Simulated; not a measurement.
# TbBi, PBE: a self-consistent calculation at fixed positions

Program: an electronic-structure code (development build), plane waves with its own PAW datasets. The cell is a known structure type with other elements put in, then strained and with its atoms displaced. It was generated, and needn't be a real material.

## Input

Lengths are in Å, energies in eV and positions fractional. Keys for the starting density, mixing and convergence are left out.

```yaml
crystal:
  lattice:
    - [0.066705, 3.239309, 3.313515]
    - [3.092567, 0.155973, 3.224247]
    - [3.195484, 3.252958, 0.053056]
  atoms:
    - { symbol: Tb, position: [0.018744, 0.995013, 0.038863] }
    - { symbol: Bi, position: [0.50759, 0.493273, 0.489751] }
kpoints:
  mp_grid: { grid: [5, 5, 5], shift: [0.0, 0.0, 0.0] }
magnetization:
  spin_polarized: false
scf:
  occupations: { method: fermi_dirac }
  lower_state_search: "off"
hamiltonian:
  pseudopotentials: { kind: paw }
  xc: pbe
basis:
  ecutwfc: 420
```

## Result

- Free energy: -22336.7279 eV per cell, -11168.3639 eV per atom (its zero depends on the PAW datasets)
- Energy extrapolated to zero smearing: -22336.3085 eV per cell
- Valence electrons: 34
- k-points at the start of the run: 63
- Spin: not polarised

Electrons near each atom are the smooth valence density's integral over a sphere (radii in Å: Tb 1.40, Bi 1.40). The spheres may overlap, only waves up to 11 Å⁻¹ are summed, and the values aren't ionic charges.

| Atom | Electrons |
|---|---|
| Tb 1 | 16.85 |
| Bi 2 | 13.06 |

Long-wave Fourier components of the smooth valence density, as its integral over the cell times exp(-iG·r), in electrons:

| h k l | d, Å | Re | Im |
|---|---|---|---|
| 1 1 1 | 3.768 | 2.94 | -4.98 |
| 0 0 1 | 3.689 | 3.29 | -3.86 |
| 1 0 0 | 3.660 | 3.59 | -1.11 |
| 0 1 0 | 3.528 | 3.69 | 0.01 |
| 1 1 0 | 3.240 | 20.8 | -1.11 |
| 1 0 1 | 3.162 | 19.6 | -4.13 |
| 0 1 1 | 3.107 | 19.8 | -1.64 |
| 2 1 1 | 2.316 | 13.9 | -3.95 |
| 1 1 2 | 2.279 | 13.0 | -4.28 |
| 1 0 -1 | 2.257 | 14.2 | 0.54 |
| 1 2 1 | 2.228 | 13.7 | -2.09 |
| 0 1 -1 | 2.214 | 13.7 | 2.29 |
| 1 -1 0 | 2.158 | 13.4 | -1.72 |
| 2 2 1 | 1.969 | 2.81 | -3.35 |

This state isn't known to be the ground state.
